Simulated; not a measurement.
# CrFe, PBE with spin-orbit coupling: a self-consistent calculation at fixed positions

Program: an electronic-structure code (development build), plane waves with its own PAW datasets. The cell is a known structure type with other elements put in, at an estimated volume, with no exact symmetry. It was generated, and needn't be a real material.

## Input

Lengths are in Å, energies in eV and positions fractional. Keys for the starting density, mixing and convergence are left out.

```yaml
crystal:
  lattice:
    - [2.62813741, -0.02594306, -0.01299119]
    - [-1.24304485, 2.23798706, 0.00531534]
    - [0.18593672, 0.0603601, 4.26602499]
  atoms:
    - { symbol: Cr, position: [0.329042471, 0.65993481, 0.24822562], spin: 2.47, spin_axis: [0.0, 0.0, 1.0] }
    - { symbol: Fe, position: [0.655990909, 0.339942431, 0.7655988], spin: 3.29, spin_axis: [0.90124, 0.0, 0.43332] }
kpoints:
  mp_grid: { grid: [8, 8, 4], shift: [0.5, 0.5, 0.0] }
magnetization:
  noncollinear: true
  spin_orbit: true
scf:
  occupations: { method: fermi_dirac }
hamiltonian:
  pseudopotentials: { kind: paw_fr }
  xc: pbe
basis:
  ecutwfc: 420
```

## Result

The moments were held by a constraint that the input above leaves out: spin_locking {"lock_directions": true}.

- Free energy: -7857.9543 eV per cell, -3928.9771 eV per atom (its zero depends on the PAW datasets)
- Energy extrapolated to zero smearing: -7857.8959 eV per cell
- Valence electrons: 30
- k-points at the start of the run: 256
- Spin: spinor wavefunctions
- Total spin moment of the cell: about (0.8, 0.0, 0.4) μB

Electrons near each atom are the smooth valence density's integral over a sphere (radii in Å: Cr 1.40, Fe 1.40). The spheres may overlap, only waves up to 11 Å⁻¹ are summed, and the values aren't ionic charges. The spin moments are the program's own, under a smooth weight round each atom that overlaps its neighbours', so an atom can show some of a neighbour's spin and they needn't add up to the total.

| Atom | Electrons | Spin moment (x, y, z), μB |
|---|---|---|
| Cr 1 | 13.65 | 0.01, 0.00, 0.00 |
| Fe 2 | 15.88 | 0.75, 0.00, 0.36 |

Long-wave Fourier components of the smooth valence density, as its integral over the cell times exp(-iG·r), in electrons:

| h k l | d, Å | Re | Im |
|---|---|---|---|
| 0 0 1 | 4.267 | 1.44 | 2.03 |
| 1 0 0 | 2.283 | -8.82 | 1.25 |
| 1 -1 0 | 2.241 | -7.30 | -2.07 |
| 0 1 0 | 2.225 | -8.84 | -1.63 |
| 0 0 2 | 2.134 | -15.7 | 1.57 |
| 1 0 1 | 2.048 | -13.5 | -0.91 |
| 1 -1 1 | 2.005 | 12.9 | -0.85 |
| 0 1 1 | 1.985 | 11.9 | -1.56 |
| 1 0 -1 | 1.980 | 12.0 | 2.10 |
| 1 -1 -1 | 1.963 | -13.4 | -0.50 |
| 0 1 -1 | 1.962 | -12.7 | 0.32 |
| 1 0 2 | 1.591 | 4.71 | -1.56 |
| 1 -1 2 | 1.565 | 6.03 | 1.01 |
| 0 1 2 | 1.551 | 6.89 | 0.56 |
